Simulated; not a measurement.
# TmMo2Ge2Ca2Cl2F2, PBE: a self-consistent calculation at fixed positions

Program: an electronic-structure code (development build), plane waves with its own PAW datasets. The cell is a stack of two films. It was generated, and needn't be a real material.

## Input

Lengths are in Å, energies in eV and positions fractional. Keys for the starting density, mixing and convergence are left out.

```yaml
crystal:
  lattice:
    - [7.715206, 0.000823, -0.000205]
    - [0.551684, 4.069787, -0.000266]
    - [-0.000185, -0.00043, 6.96194]
  atoms:
    - { symbol: Tm, position: [0.0843, 0.77074, 0.20085] }
    - { symbol: Mo, position: [0.740664, 0.871387, 0.143016] }
    - { symbol: Mo, position: [0.485646, 0.480915, 0.318371] }
    - { symbol: Ge, position: [0.452747, 0.990416, 0.159758] }
    - { symbol: Ge, position: [0.832845, 0.318861, 0.325181] }
    - { symbol: Ca, position: [0.27866, 0.811806, 0.578795] }
    - { symbol: Ca, position: [0.85845, 0.362514, 0.84133] }
    - { symbol: Cl, position: [0.751374, 0.808214, 0.616987] }
    - { symbol: Cl, position: [0.444954, 0.297696, 0.802656] }
    - { symbol: F, position: [0.117463, 0.350642, 0.614145] }
    - { symbol: F, position: [0.135791, 0.857248, 0.854342] }
kpoints:
  mp_grid: { grid: [3, 5, 3], shift: [0.0, 0.0, 0.0] }
magnetization:
  spin_polarized: false
scf:
  occupations: { method: fermi_dirac }
  lower_state_search: "off"
hamiltonian:
  pseudopotentials: { kind: paw }
  xc: pbe
basis:
  ecutwfc: 420
```

## Result

- Free energy: -38825.0920 eV per cell, -3529.5538 eV per atom (its zero depends on the PAW datasets)
- Energy extrapolated to zero smearing: -38824.8148 eV per cell
- Valence electrons: 127
- k-points at the start of the run: 23
- Spin: not polarised

Electrons near each atom are the smooth valence density's integral over a sphere (radii in Å: Tm 1.40, Mo 1.40, Ge 1.40, Ca 1.40, Cl 1.28, F 0.96). The spheres may overlap, only waves up to 11 Å⁻¹ are summed, and the values aren't ionic charges.

| Atom | Electrons |
|---|---|
| Tm 1 | 20.99 |
| Mo 2 | 12.99 |
| Mo 3 | 12.76 |
| Ge 4 | 13.64 |
| Ge 5 | 13.15 |
| Ca 6 | 8.60 |
| Ca 7 | 8.50 |
| Cl 8 | 6.25 |
| Cl 9 | 6.20 |
| F 10 | 6.67 |
| F 11 | 6.68 |

Long-wave Fourier components of the smooth valence density, as its integral over the cell times exp(-iG·r), in electrons:

| h k l | d, Å | Re | Im |
|---|---|---|---|
| 1 0 0 | 7.645 | 6.60 | 0.87 |
| 0 0 1 | 6.962 | 3.59 | -32.2 |
| 1 0 -1 | 5.148 | -6.72 | -0.72 |
| 1 0 1 | 5.147 | 9.79 | 7.38 |
| 0 1 0 | 4.070 | 4.42 | 15.6 |
| 2 0 0 | 3.823 | 3.15 | 0.67 |
| 1 1 0 | 3.811 | 11.5 | 4.74 |
| 0 1 -1 | 3.514 | 0.53 | 14.4 |
| 0 1 1 | 3.513 | 29.0 | 3.04 |
| 0 0 2 | 3.481 | -35.8 | -14.3 |
| 1 -1 0 | 3.408 | -18.5 | -14.1 |
| 2 0 -1 | 3.351 | 8.69 | 11.7 |
| 2 0 1 | 3.351 | 7.66 | -18.8 |
| 1 1 -1 | 3.343 | -15.9 | 17.5 |

This state isn't known to be the ground state.
